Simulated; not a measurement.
# YSi2Pt3, r2SCAN: a self-consistent calculation at fixed positions

Program: an electronic-structure code (development build), plane waves with its own PAW datasets. The cell is a known structure type with other elements put in, then strained and with its atoms displaced. It was generated, and needn't be a real material.

## Input

Lengths are in Å, energies in eV and positions fractional. Keys for the starting density, mixing and convergence are left out.

```yaml
crystal:
  lattice:
    - [5.977692, -0.016753, -0.023081]
    - [-3.003355, 5.148377, 0.013605]
    - [-0.012751, 0.001317, 3.285141]
  atoms:
    - { symbol: "Y", position: [0.008578, 0.001638, 0.02762] }
    - { symbol: Si, position: [0.33501, 0.669169, 0.99865] }
    - { symbol: Si, position: [0.662939, 0.328546, 0.99468] }
    - { symbol: Pt, position: [0.49905, 0.99891, 0.492359] }
    - { symbol: Pt, position: [0.496947, 0.497348, 0.490126] }
    - { symbol: Pt, position: [0.003069, 0.505785, 0.509896] }
kpoints:
  mp_grid: { grid: [4, 4, 6], shift: [0.0, 0.0, 0.0] }
magnetization:
  spin_polarized: false
scf:
  occupations: { method: tetrahedron }
  lower_state_search: "off"
hamiltonian:
  pseudopotentials: { kind: paw }
  xc: r2scan
basis:
  ecutwfc: 500
```

## Result

- Free energy: -42752.5639 eV per cell, -7125.4273 eV per atom (its zero depends on the PAW datasets)
- Valence electrons: 73
- k-points at the start of the run: 52
- Spin: not polarised

Electrons near each atom are the smooth valence density's integral over a sphere (radii in Å: Y 1.40, Si 1.40, Pt 1.40). The spheres may overlap, only waves up to 11 Å⁻¹ are summed, and the values aren't ionic charges.

| Atom | Electrons |
|---|---|
| Y 1 | 8.74 |
| Si 2 | 4.29 |
| Si 3 | 4.23 |
| Pt 4 | 17.42 |
| Pt 5 | 17.36 |
| Pt 6 | 17.36 |

Long-wave Fourier components of the smooth valence density, as its integral over the cell times exp(-iG·r), in electrons:

| h k l | d, Å | Re | Im |
|---|---|---|---|
| 1 -1 0 | 5.180 | -9.54 | -0.57 |
| 1 0 0 | 5.155 | -9.58 | -1.13 |
| 0 1 0 | 5.140 | -9.38 | 0.30 |
| 0 0 1 | 3.285 | -27.1 | -1.50 |
| 2 -1 0 | 2.989 | -3.72 | -0.66 |
| 1 -2 0 | 2.980 | -3.73 | 0.62 |
| 1 1 0 | 2.966 | -3.73 | 0.55 |
| 1 -1 -1 | 2.783 | 13.8 | 1.56 |
| 1 0 -1 | 2.778 | 13.9 | -0.75 |
| 0 1 1 | 2.769 | 13.8 | -1.65 |
| 0 1 -1 | 2.767 | 13.8 | 1.01 |
| 1 -1 1 | 2.765 | 13.7 | -1.68 |
| 1 0 1 | 2.763 | 13.6 | 1.13 |
| 2 -2 0 | 2.590 | 31.7 | -0.04 |

This state isn't known to be the ground state.
